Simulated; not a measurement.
# H2O4In2, r2SCAN: a self-consistent calculation at fixed positions

Program: an electronic-structure code (development build), plane waves with its own PAW datasets. The cell is strained, with displaced atoms. It was generated, and needn't be a real material.

## Input

Lengths are in Å, energies in eV and positions fractional. Keys for the starting density, mixing and convergence are left out.

```yaml
crystal:
  lattice:
    - [5.211991, -0.010489, -0.010312]
    - [-0.009093, 4.52473, -0.007385]
    - [-0.006411, -0.005296, 3.244879]
  atoms:
    - { symbol: H, position: [0.520142, 0.213525, 0.006373] }
    - { symbol: H, position: [0.022561, 0.788312, 0.49698] }
    - { symbol: O, position: [0.641132, 0.015993, 0.998179] }
    - { symbol: O, position: [0.134275, 0.979825, 0.496904] }
    - { symbol: O, position: [0.362835, 0.477382, 0.999629] }
    - { symbol: O, position: [0.855656, 0.521627, 0.501771] }
    - { symbol: In, position: [0.999022, 0.265168, 0.002286] }
    - { symbol: In, position: [0.499851, 0.736999, 0.501952] }
kpoints:
  mp_grid: { grid: [4, 4, 6], shift: [0.0, 0.0, 0.0] }
magnetization:
  spin_polarized: false
scf:
  occupations: { method: cold, width: 0.1694 }
  lower_state_search: "off"
hamiltonian:
  pseudopotentials: { kind: paw }
  xc: r2scan
basis:
  ecutwfc: 500
```

## Result

- Free energy: -13531.9205 eV per cell, -1691.4901 eV per atom (its zero depends on the PAW datasets)
- Energy extrapolated to zero smearing: -13531.9205 eV per cell
- Valence electrons: 52
- k-points at the start of the run: 52
- Spin: not polarised

Electrons near each atom are the smooth valence density's integral over a sphere (radii in Å: H 0.66, O 0.95, In 1.40). The spheres may overlap, only waves up to 11 Å⁻¹ are summed, and the values aren't ionic charges.

| Atom | Electrons |
|---|---|
| H 1 | 0.84 |
| H 2 | 0.94 |
| O 3 | 5.86 |
| O 4 | 5.88 |
| O 5 | 5.78 |
| O 6 | 5.78 |
| In 7 | 11.67 |
| In 8 | 11.69 |

Long-wave Fourier components of the smooth valence density, as its integral over the cell times exp(-iG·r), in electrons:

| h k l | d, Å | Re | Im |
|---|---|---|---|
| 1 0 0 | 5.212 | -0.01 | 0.37 |
| 0 1 0 | 4.525 | -1.45 | 0.12 |
| 1 -1 0 | 3.424 | 0.18 | 13.9 |
| 1 1 0 | 3.410 | 0.23 | -13.8 |
| 0 0 1 | 3.245 | -0.01 | -0.02 |
| 1 0 -1 | 2.760 | 2.20 | 0.26 |
| 1 0 1 | 2.750 | 1.93 | -0.22 |
| 0 1 -1 | 2.641 | 0.09 | -16.3 |
| 0 1 1 | 2.633 | -0.25 | -16.4 |
| 2 0 0 | 2.606 | 11.2 | -0.17 |
| 1 1 -1 | 2.357 | -1.36 | 11.4 |
| 1 -1 -1 | 2.355 | -1.25 | 11.5 |
| 1 -1 1 | 2.355 | -1.38 | 11.4 |
| 1 1 1 | 2.345 | -1.46 | 11.2 |

This state isn't known to be the ground state.
